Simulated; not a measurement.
# Mg2Sb2SrAlAg2Sc, r2SCAN: a self-consistent calculation at fixed positions

Program: an electronic-structure code (development build), plane waves with its own PAW datasets. The cell is a stack of two films. It was generated, and needn't be a real material.

## Input

Lengths are in Å, energies in eV and positions fractional. Keys for the starting density, mixing and convergence are left out.

```yaml
crystal:
  lattice:
    - [4.714149, 0.01576, -0.010207]
    - [-2.343425, 4.124244, 0.017809]
    - [-0.026533, 0.038136, 12.231734]
  atoms:
    - { symbol: Mg, position: [0.462641, 0.624318, 0.334865] }
    - { symbol: Mg, position: [0.755564, 0.246207, 0.171102] }
    - { symbol: Sb, position: [0.44941, 0.610638, 0.091498] }
    - { symbol: Sb, position: [0.806594, 0.297224, 0.391216] }
    - { symbol: Sr, position: [0.09741, 0.942545, 0.565985] }
    - { symbol: Al, position: [0.704706, 0.991318, 0.973805] }
    - { symbol: Ag, position: [0.708356, 0.944235, 0.722478] }
    - { symbol: Ag, position: [0.033553, 0.661002, 0.887894] }
    - { symbol: Sc, position: [0.393234, 0.276701, 0.815108] }
kpoints:
  mp_grid: { grid: [5, 4, 2], shift: [0.0, 0.5, 0.5] }
magnetization:
  spin_polarized: false
scf:
  occupations: { method: fermi_dirac, width: 0.0114 }
  lower_state_search: "off"
hamiltonian:
  pseudopotentials: { kind: paw }
  xc: r2scan
basis:
  ecutwfc: 500
```

## Result

- Free energy: -38295.0124 eV per cell, -4255.0014 eV per atom (its zero depends on the PAW datasets)
- Energy extrapolated to zero smearing: -38295.0119 eV per cell
- Valence electrons: 112
- k-points at the start of the run: 20
- Spin: not polarised

Electrons near each atom are the smooth valence density's integral over a sphere (radii in Å: Mg 1.40, Sb 1.40, Sr 1.40, Al 1.40, Ag 1.40, Sc 1.40). The spheres may overlap, only waves up to 11 Å⁻¹ are summed, and the values aren't ionic charges.

| Atom | Electrons |
|---|---|
| Mg 1 | 8.88 |
| Mg 2 | 8.97 |
| Sb 3 | 13.45 |
| Sb 4 | 13.32 |
| Sr 5 | 8.05 |
| Al 6 | 2.40 |
| Ag 7 | 18.14 |
| Ag 8 | 18.12 |
| Sc 9 | 9.39 |

Long-wave Fourier components of the smooth valence density, as its integral over the cell times exp(-iG·r), in electrons:

| h k l | d, Å | Re | Im |
|---|---|---|---|
| 0 0 1 | 12.232 | 9.83 | 10.2 |
| 0 0 2 | 6.116 | -13.7 | 13.9 |
| 0 1 0 | 4.132 | -5.23 | 6.73 |
| 1 0 0 | 4.106 | -4.57 | 17.5 |
| 1 -1 0 | 4.083 | -9.36 | 12.3 |
| 0 0 3 | 4.077 | -5.02 | -16.8 |
| 0 1 1 | 3.922 | -26.6 | 32.3 |
| 0 1 -1 | 3.907 | -2.33 | -9.88 |
| 1 0 -1 | 3.894 | -6.29 | -20.2 |
| 1 0 1 | 3.892 | 0.34 | 3.06 |
| 1 -1 -1 | 3.881 | -12.1 | -11.2 |
| 1 -1 1 | 3.865 | 8.46 | 4.85 |
| 0 1 2 | 3.434 | -8.88 | -11.0 |
| 0 1 -2 | 3.414 | -10.2 | 22.0 |

This state isn't known to be the ground state.
